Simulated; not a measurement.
# Ge2Zr2Se, BLYP: a self-consistent calculation at fixed positions

Program: an electronic-structure code (development build), plane waves with its own PAW datasets. The cell is a crystal's, with a point defect. It was generated, and needn't be a real material.

## Input

Lengths are in Å, energies in eV and positions fractional. Keys for the starting density, mixing and convergence are left out.

```yaml
crystal:
  lattice:
    - [3.784801, 0.001514, 0.006281]
    - [0.001514, 3.805276, -0.00751]
    - [0.01392, -0.016643, 8.322822]
  atoms:
    - { symbol: Ge, position: [0.999918, 0.047904, 0.035696] }
    - { symbol: Ge, position: [0.4984, 0.489128, 0.982094] }
    - { symbol: Zr, position: [0.954209, 0.531392, 0.289215] }
    - { symbol: Zr, position: [0.490707, 0.081131, 0.717431] }
    - { symbol: Se, position: [0.516634, 0.908586, 0.370711] }
kpoints:
  mp_grid: { grid: [5, 5, 2], shift: [0.0, 0.0, 0.0] }
magnetization:
  spin_polarized: false
scf:
  occupations: { method: fermi_dirac }
  lower_state_search: "off"
hamiltonian:
  pseudopotentials: { kind: paw }
  xc: blyp
basis:
  ecutwfc: 420
```

## Result

- Free energy: -22484.1030 eV per cell, -4496.8206 eV per atom (its zero depends on the PAW datasets)
- Energy extrapolated to zero smearing: -22484.0529 eV per cell
- Valence electrons: 68
- k-points at the start of the run: 26
- Spin: not polarised

Electrons near each atom are the smooth valence density's integral over a sphere (radii in Å: Ge 1.40, Zr 1.40, Se 1.40). The spheres may overlap, only waves up to 11 Å⁻¹ are summed, and the values aren't ionic charges.

| Atom | Electrons |
|---|---|
| Ge 1 | 13.03 |
| Ge 2 | 13.03 |
| Zr 3 | 10.22 |
| Zr 4 | 9.81 |
| Se 5 | 15.39 |

Long-wave Fourier components of the smooth valence density, as its integral over the cell times exp(-iG·r), in electrons:

| h k l | d, Å | Re | Im |
|---|---|---|---|
| 0 0 1 | 8.323 | 10.9 | -12.3 |
| 0 0 2 | 4.161 | 6.08 | 11.1 |
| 0 1 0 | 3.805 | 9.07 | 0.69 |
| 1 0 0 | 3.785 | -12.5 | 2.94 |
| 0 1 -1 | 3.466 | -15.8 | -9.63 |
| 0 1 1 | 3.455 | 1.64 | -6.25 |
| 1 0 1 | 3.450 | 10.9 | -9.27 |
| 1 0 -1 | 3.441 | 4.45 | 6.52 |
| 0 1 -2 | 2.814 | 7.25 | -0.43 |
| 1 0 2 | 2.805 | -1.77 | -13.3 |
| 0 1 2 | 2.803 | -9.39 | -3.42 |
| 1 0 -2 | 2.795 | 2.10 | 10.8 |
| 0 0 3 | 2.774 | 30.3 | -9.80 |
| 1 1 0 | 2.684 | -1.08 | -4.79 |

This state isn't known to be the ground state.
